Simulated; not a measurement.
# DyI2Ge2, PBEsol: a self-consistent calculation at fixed positions

Program: an electronic-structure code (development build), plane waves with its own PAW datasets. The cell is a known structure type with other elements put in, then strained and with its atoms displaced. It was generated, and needn't be a real material.

## Input

Lengths are in Å, energies in eV and positions fractional. Keys for the starting density, mixing and convergence are left out.

```yaml
crystal:
  lattice:
    - [-0.079441, 4.967628, -0.037765]
    - [5.077656, -0.079441, 0.034144]
    - [2.460261, 2.487061, -5.652609]
  atoms:
    - { symbol: Dy, position: [0.991256, 0.962274, 0.018528] }
    - { symbol: I, position: [0.752977, 0.218985, 0.512763] }
    - { symbol: I, position: [0.262145, 0.725196, 0.530271] }
    - { symbol: Ge, position: [0.320317, 0.324601, 0.297825] }
    - { symbol: Ge, position: [0.594226, 0.657512, 0.700297] }
kpoints:
  mp_grid: { grid: [4, 4, 3], shift: [0.5, 0.5, 0.5] }
magnetization:
  spin_polarized: false
scf:
  occupations: { method: fermi_dirac, width: 0.1147 }
  lower_state_search: "off"
hamiltonian:
  pseudopotentials: { kind: paw }
  xc: pbesol
basis:
  ecutwfc: 420
```

## Result

- Free energy: -33861.8760 eV per cell, -6772.3752 eV per atom (its zero depends on the PAW datasets)
- Energy extrapolated to zero smearing: -33861.3534 eV per cell
- Valence electrons: 82
- k-points at the start of the run: 24
- Spin: not polarised

Electrons near each atom are the smooth valence density's integral over a sphere (radii in Å: Dy 1.40, I 1.40, Ge 1.40). The spheres may overlap, only waves up to 11 Å⁻¹ are summed, and the values aren't ionic charges.

| Atom | Electrons |
|---|---|
| Dy 1 | 17.78 |
| I 2 | 15.22 |
| I 3 | 15.28 |
| Ge 4 | 12.80 |
| Ge 5 | 13.13 |

Long-wave Fourier components of the smooth valence density, as its integral over the cell times exp(-iG·r), in electrons:

| h k l | d, Å | Re | Im |
|---|---|---|---|
| 0 0 1 | 5.650 | -18.9 | 1.85 |
| 0 1 0 | 4.653 | 4.22 | 3.20 |
| 0 1 1 | 4.607 | -1.96 | 0.83 |
| 1 0 1 | 4.571 | 6.09 | -4.76 |
| 1 0 0 | 4.521 | 0.33 | -3.15 |
| 1 -1 0 | 3.607 | 11.8 | 6.91 |
| 1 1 1 | 3.495 | 11.0 | 9.37 |
| 1 -1 1 | 3.068 | 22.5 | -12.9 |
| 0 1 -1 | 3.044 | 31.7 | 5.65 |
| 1 0 2 | 3.023 | 27.9 | 3.72 |
| 1 -1 -1 | 3.013 | 30.6 | -3.08 |
| 0 1 2 | 3.006 | 32.8 | 0.99 |
| 1 0 -1 | 2.980 | 29.0 | 6.61 |
| 1 1 2 | 2.974 | 27.2 | -3.72 |

This state isn't known to be the ground state.
